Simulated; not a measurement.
# Sb8Th6, PBE: a self-consistent calculation at fixed positions

Program: an electronic-structure code (development build), plane waves with its own PAW datasets. The cell matches entry 1539045 of the Crystallography Open Database, at 0.983 times its volume per atom.

## Input

Lengths are in Å, energies in eV and positions fractional. Keys for the starting density, mixing and convergence are left out.

```yaml
crystal:
  lattice:
    - [-4.665089, 4.665089, 4.665089]
    - [4.665089, -4.665089, 4.665089]
    - [4.665089, 4.665089, -4.665089]
  atoms:
    - { symbol: Sb, position: [0.166, 0.166, 0.166] }
    - { symbol: Sb, position: [0.834, 0.5, 0.0] }
    - { symbol: Sb, position: [0.5, 0.0, 0.334] }
    - { symbol: Sb, position: [0.0, 0.834, 0.5] }
    - { symbol: Sb, position: [0.334, 0.5, 0.0] }
    - { symbol: Sb, position: [0.666, 0.666, 0.666] }
    - { symbol: Sb, position: [0.0, 0.334, 0.5] }
    - { symbol: Sb, position: [0.5, 0.0, 0.834] }
    - { symbol: Th, position: [0.25, 0.625, 0.375] }
    - { symbol: Th, position: [0.375, 0.25, 0.625] }
    - { symbol: Th, position: [0.75, 0.875, 0.125] }
    - { symbol: Th, position: [0.125, 0.75, 0.875] }
    - { symbol: Th, position: [0.625, 0.375, 0.25] }
    - { symbol: Th, position: [0.875, 0.125, 0.75] }
kpoints:
  mp_grid: { grid: [3, 3, 3], shift: [0.5, 0.5, 0.5] }
magnetization:
  spin_polarized: false
scf:
  occupations: { method: fermi_dirac }
  lower_state_search: "off"
hamiltonian:
  pseudopotentials: { kind: paw }
  xc: pbe
basis:
  ecutwfc: 420
```

## Result

- Free energy: -131290.7976 eV per cell, -9377.9141 eV per atom (its zero depends on the PAW datasets)
- Energy extrapolated to zero smearing: -131290.7588 eV per cell
- Valence electrons: 192
- k-points at the start of the run: 4
- Spin: not polarised

Electrons near each atom are the smooth valence density's integral over a sphere (radii in Å: Sb 1.40, Th 1.40). The spheres may overlap, only waves up to 11 Å⁻¹ are summed, and the values aren't ionic charges.

| Atom | Electrons |
|---|---|
| Sb 1 | 13.31 |
| Sb 2 | 13.31 |
| Sb 3 | 13.31 |
| Sb 4 | 13.31 |
| Sb 5 | 13.31 |
| Sb 6 | 13.31 |
| Sb 7 | 13.31 |
| Sb 8 | 13.31 |
| Th 9 | 8.54 |
| Th 10 | 8.54 |
| Th 11 | 8.54 |
| Th 12 | 8.54 |
| Th 13 | 8.54 |
| Th 14 | 8.54 |

Long-wave Fourier components of the smooth valence density, as its integral over the cell times exp(-iG·r), in electrons:

| h k l | d, Å | Re | Im |
|---|---|---|---|
| 0 1 1 | 3.809 | -20.3 | -2.51 |
| 0 1 -2 | 3.809 | -20.3 | -2.51 |
| 0 2 -1 | 3.809 | 20.3 | -2.51 |
| 1 0 1 | 3.809 | -20.3 | -2.51 |
| 1 0 -2 | 3.809 | 20.3 | 2.51 |
| 1 1 0 | 3.809 | -20.3 | -2.51 |
| 1 1 -2 | 3.809 | 20.3 | 2.51 |
| 1 -2 0 | 3.809 | -20.3 | -2.51 |
| 1 -2 1 | 3.809 | 20.3 | 2.51 |
| 2 0 -1 | 3.809 | -20.3 | 2.51 |
| 2 -1 0 | 3.809 | 20.3 | -2.51 |
| 2 -1 -1 | 3.809 | 20.3 | -2.51 |
| 0 0 2 | 3.299 | 10.5 | 0.00 |
| 0 2 0 | 3.299 | 10.5 | 0.00 |

This state isn't known to be the ground state.
